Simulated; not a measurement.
# Al10Lu5Ge10, r2SCAN: a self-consistent calculation at fixed positions

Program: an electronic-structure code (development build), plane waves with its own PAW datasets. The cell is a slab in vacuum. It was generated, and needn't be a real material.

## Input

Lengths are in Å, energies in eV and positions fractional. Keys for the starting density, mixing and convergence are left out.

```yaml
crystal:
  lattice:
    - [4.272205, 0.0, 0.0]
    - [-2.271961, 3.761517, 0.0]
    - [0.0, 0.0, 49.26028549]
  atoms:
    - { symbol: Al, position: [0.255489, 0.58757, 0.1725528] }
    - { symbol: Al, position: [0.34042, 0.721421, 0.31347594] }
    - { symbol: Al, position: [0.474121, 0.828875, 0.45072491] }
    - { symbol: Al, position: [0.545454, 0.784726, 0.58448961] }
    - { symbol: Al, position: [0.569469, 0.834333, 0.72036822] }
    - { symbol: Al, position: [0.704116, 0.393041, 0.26933409] }
    - { symbol: Al, position: [0.713225, 0.4281, 0.40565404] }
    - { symbol: Al, position: [0.872168, 0.529283, 0.54832824] }
    - { symbol: Al, position: [0.81946, 0.515543, 0.68329121] }
    - { symbol: Al, position: [0.834734, 0.441587, 0.8274472] }
    - { symbol: Lu, position: [0.043349, 0.022143, 0.22875052] }
    - { symbol: Lu, position: [0.062139, 0.038996, 0.36320886] }
    - { symbol: Lu, position: [0.009924, 0.960638, 0.49690133] }
    - { symbol: Lu, position: [0.108348, 0.100115, 0.63444274] }
    - { symbol: Lu, position: [0.139511, 0.005064, 0.77227569] }
    - { symbol: Ge, position: [0.389477, 0.643301, 0.25773025] }
    - { symbol: Ge, position: [0.521137, 0.854952, 0.39290007] }
    - { symbol: Ge, position: [0.367681, 0.711111, 0.53328114] }
    - { symbol: Ge, position: [0.43564, 0.820765, 0.66926139] }
    - { symbol: Ge, position: [0.564159, 0.874534, 0.80686521] }
    - { symbol: Ge, position: [0.708072, 0.399126, 0.19109576] }
    - { symbol: Ge, position: [0.802768, 0.440084, 0.33252621] }
    - { symbol: Ge, position: [0.839974, 0.404239, 0.46510244] }
    - { symbol: Ge, position: [0.855451, 0.396331, 0.60957227] }
    - { symbol: Ge, position: [0.849925, 0.446458, 0.73276111] }
kpoints:
  mp_grid: { grid: [5, 5, 1], shift: [0.5, 0.5, 0.0] }
magnetization:
  spin_polarized: false
scf:
  occupations: { method: fermi_dirac, width: 0.0235 }
  lower_state_search: "off"
hamiltonian:
  pseudopotentials: { kind: paw }
  xc: r2scan
efield:
  axis: 3
  dipole_correction: true
basis:
  ecutwfc: 500
```

## Result

- Free energy: -122149.2903 eV per cell, -4885.9716 eV per atom (its zero depends on the PAW datasets)
- Energy extrapolated to zero smearing: -122149.2777 eV per cell
- Valence electrons: 295
- k-points at the start of the run: 13
- Spin: not polarised

Electrons near each atom are the smooth valence density's integral over a sphere (radii in Å: Al 1.40, Lu 1.40, Ge 1.40). The spheres may overlap, only waves up to 11 Å⁻¹ are summed, and the values aren't ionic charges.

| Atom | Electrons |
|---|---|
| Al 1 | 1.93 |
| Al 2 | 2.04 |
| Al 3 | 2.07 |
| Al 4 | 1.92 |
| Al 5 | 2.12 |
| Al 6 | 2.12 |
| Al 7 | 2.07 |
| Al 8 | 2.41 |
| Al 9 | 2.15 |
| Al 10 | 1.79 |
| Lu 11 | 22.84 |
| Lu 12 | 22.98 |
| Lu 13 | 22.85 |
| Lu 14 | 22.95 |
| Lu 15 | 22.74 |
| Ge 16 | 13.31 |
| Ge 17 | 13.35 |
| Ge 18 | 13.36 |
| Ge 19 | 13.26 |
| Ge 20 | 13.10 |
| Ge 21 | 13.08 |
| Ge 22 | 13.23 |
| Ge 23 | 13.28 |
| Ge 24 | 13.20 |
| Ge 25 | 13.24 |

Long-wave Fourier components of the smooth valence density, as its integral over the cell times exp(-iG·r), in electrons:

| h k l | d, Å | Re | Im |
|---|---|---|---|
| 0 0 1 | 49.260 | -117 | -0.88 |
| 0 0 2 | 24.630 | -66.7 | -0.65 |
| 0 0 3 | 16.420 | -3.81 | -0.89 |
| 0 0 4 | 12.315 | 28.6 | 4.74 |
| 0 0 5 | 9.852 | 41.4 | -3.73 |
| 0 0 6 | 8.210 | 19.5 | -0.68 |
| 0 0 7 | 7.037 | -108 | -0.15 |
| 0 0 8 | 6.157 | 65.6 | 7.99 |
| 0 0 9 | 5.473 | -1.02 | -10.3 |
| 0 0 10 | 4.926 | -10.5 | -2.13 |
| 0 0 11 | 4.478 | 10.9 | 9.76 |
| 0 0 12 | 4.105 | -8.06 | 4.91 |
| 0 0 13 | 3.789 | 7.83 | -16.6 |
| 1 -1 0 | 3.772 | 19.5 | -11.5 |

This state isn't known to be the ground state.
